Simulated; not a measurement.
# Sm2N2, r2SCAN: a self-consistent calculation at fixed positions

Program: an electronic-structure code (development build), plane waves with its own PAW datasets. The cell matches entry 9008716 of the Crystallography Open Database, at 0.963 times its volume per atom.

## Input

Lengths are in Å, energies in eV and positions fractional. Keys for the starting density, mixing and convergence are left out.

```yaml
crystal:
  lattice:
    - [0.0, 2.4924156, 2.4924156]
    - [4.98483119, 0.0, 4.98483119]
    - [2.4924156, 2.4924156, 0.0]
  atoms:
    - { symbol: Sm, position: [0.0, 0.0, 0.0] }
    - { symbol: Sm, position: [0.0, 0.5, 0.0] }
    - { symbol: "N", position: [0.5, 0.25, 0.5] }
    - { symbol: "N", position: [0.5, 0.75, 0.5] }
kpoints:
  mp_grid: { grid: [6, 3, 6], shift: [0.0, 0.5, 0.0] }
magnetization:
  spin_polarized: true
scf:
  occupations: { method: fermi_dirac }
hamiltonian:
  pseudopotentials: { kind: paw }
  xc: r2scan
basis:
  ecutwfc: 500
```

## Result

- Free energy: -17291.6429 eV per cell, -4322.9107 eV per atom (its zero depends on the PAW datasets)
- Energy extrapolated to zero smearing: -17291.6319 eV per cell
- Valence electrons: 42
- k-points at the start of the run: 56 (the crystal's symmetry wasn't imposed)
- Spin: collinear
- Total spin moment of the cell: about 10.0 μB

Electrons near each atom are the smooth valence density's integral over a sphere (radii in Å: Sm 1.40, N 1.02). The spheres may overlap, only waves up to 11 Å⁻¹ are summed, and the values aren't ionic charges. The spin moments are the program's own, from other spheres that don't overlap.

| Atom | Electrons | Spin moment, μB |
|---|---|---|
| Sm 1 | 13.78 | 5.02 |
| Sm 2 | 13.78 | 5.02 |
| N 3 | 4.85 | -0.23 |
| N 4 | 4.85 | -0.23 |

Long-wave Fourier components of the smooth valence density, as its integral over the cell times exp(-iG·r), in electrons:

| h k l | d, Å | Re | Im |
|---|---|---|---|
| 0 0 1 | 2.878 | 9.79 | 0.00 |
| 1 0 0 | 2.878 | 9.79 | 0.00 |
| 1 2 1 | 2.878 | 9.79 | 0.00 |
| 0 2 0 | 2.878 | 9.79 | 0.00 |
| 1 0 1 | 2.492 | 20.0 | 0.00 |
| 0 2 1 | 2.492 | 20.0 | 0.00 |
| 1 2 0 | 2.492 | 20.0 | 0.00 |
| 1 -1 1 | 1.919 | 0.03 | 0.00 |
| 0 3 1 | 1.919 | -0.03 | 0.00 |
| 1 0 -1 | 1.762 | 10.9 | 0.00 |
| 1 2 2 | 1.762 | 10.9 | 0.00 |
| 2 2 1 | 1.762 | 10.9 | 0.00 |
| 0 2 -1 | 1.762 | 10.9 | 0.00 |
| 1 -2 0 | 1.762 | 10.9 | 0.00 |

This state isn't known to be the ground state. An open f shell has many self-consistent states, and a run often ends in a higher one.
